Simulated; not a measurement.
# Au6Cd10, a composed functional: a self-consistent calculation at fixed positions

Program: an electronic-structure code (development build), plane waves with its own PAW datasets. The cell matches entry 1510486 of the Crystallography Open Database, at 1.017 times its volume per atom.

## Input

Lengths are in Å, energies in eV and positions fractional. Keys for the starting density, mixing and convergence are left out.

```yaml
crystal:
  lattice:
    - [0.0, 0.0, 5.382057]
    - [5.394124, -5.394124, 2.691029]
    - [5.394124, 5.394124, -2.691029]
  atoms:
    - { symbol: Au, position: [0.667, 0.5, 0.834] }
    - { symbol: Au, position: [0.167, 0.166, 0.5] }
    - { symbol: Au, position: [0.333, 0.5, 0.166] }
    - { symbol: Au, position: [0.833, 0.834, 0.5] }
    - { symbol: Au, position: [0.25, 0.0, 0.0] }
    - { symbol: Au, position: [0.75, 0.0, 0.0] }
    - { symbol: Cd, position: [0.2249, 0.8534, 0.3032] }
    - { symbol: Cd, position: [0.0783, 0.6968, 0.8534] }
    - { symbol: Cd, position: [0.7751, 0.1466, 0.6968] }
    - { symbol: Cd, position: [0.9217, 0.3032, 0.1466] }
    - { symbol: Cd, position: [0.2751, 0.3032, 0.8534] }
    - { symbol: Cd, position: [0.4217, 0.8534, 0.6968] }
    - { symbol: Cd, position: [0.7249, 0.6968, 0.1466] }
    - { symbol: Cd, position: [0.5783, 0.1466, 0.3032] }
    - { symbol: Cd, position: [0.75, 0.5, 0.5] }
    - { symbol: Cd, position: [0.25, 0.5, 0.5] }
kpoints:
  mp_grid: { grid: [4, 3, 3], shift: [0.5, 0.5, 0.5] }
magnetization:
  spin_polarized: false
scf:
  occupations: { method: cold, width: 0.0227 }
  lower_state_search: "off"
hamiltonian:
  pseudopotentials: { kind: paw }
  xc: { exchange: r2scan, correlation: pbe }
basis:
  ecutwfc: 500
```

## Result

- Free energy: -161652.5904 eV per cell, -10103.2869 eV per atom (its zero depends on the PAW datasets)
- Energy extrapolated to zero smearing: -161652.5902 eV per cell
- Valence electrons: 314
- k-points at the start of the run: 12
- Spin: not polarised

Electrons near each atom are the smooth valence density's integral over a sphere (radii in Å: Au 1.40, Cd 1.40). The spheres may overlap, only waves up to 11 Å⁻¹ are summed, and the values aren't ionic charges.

| Atom | Electrons |
|---|---|
| Au 1 | 17.88 |
| Au 2 | 17.88 |
| Au 3 | 17.88 |
| Au 4 | 17.88 |
| Au 5 | 17.99 |
| Au 6 | 17.99 |
| Cd 7 | 18.73 |
| Cd 8 | 18.73 |
| Cd 9 | 18.73 |
| Cd 10 | 18.73 |
| Cd 11 | 18.73 |
| Cd 12 | 18.73 |
| Cd 13 | 18.73 |
| Cd 14 | 18.73 |
| Cd 15 | 18.83 |
| Cd 16 | 18.83 |

Long-wave Fourier components of the smooth valence density, as its integral over the cell times exp(-iG·r), in electrons:

| h k l | d, Å | Re | Im |
|---|---|---|---|
| 0 0 1 | 7.628 | 1.05 | 0.00 |
| 0 1 0 | 7.628 | 1.05 | 0.00 |
| 0 1 -1 | 5.394 | 6.92 | 0.00 |
| 0 1 1 | 5.394 | 6.92 | 0.00 |
| 0 0 2 | 3.814 | 8.09 | 0.00 |
| 0 2 0 | 3.814 | 8.09 | 0.00 |
| 1 2 0 | 3.592 | 0.05 | 0.00 |
| 1 2 -1 | 3.592 | -0.05 | 0.00 |
| 1 -1 0 | 3.592 | -0.05 | 0.00 |
| 1 0 1 | 3.592 | 0.05 | 0.00 |
| 1 0 -2 | 3.592 | -0.05 | 0.00 |
| 1 1 1 | 3.592 | -0.06 | 0.00 |
| 1 1 -2 | 3.592 | 0.05 | 0.00 |
| 1 -1 -1 | 3.592 | 0.06 | 0.00 |

This state isn't known to be the ground state.
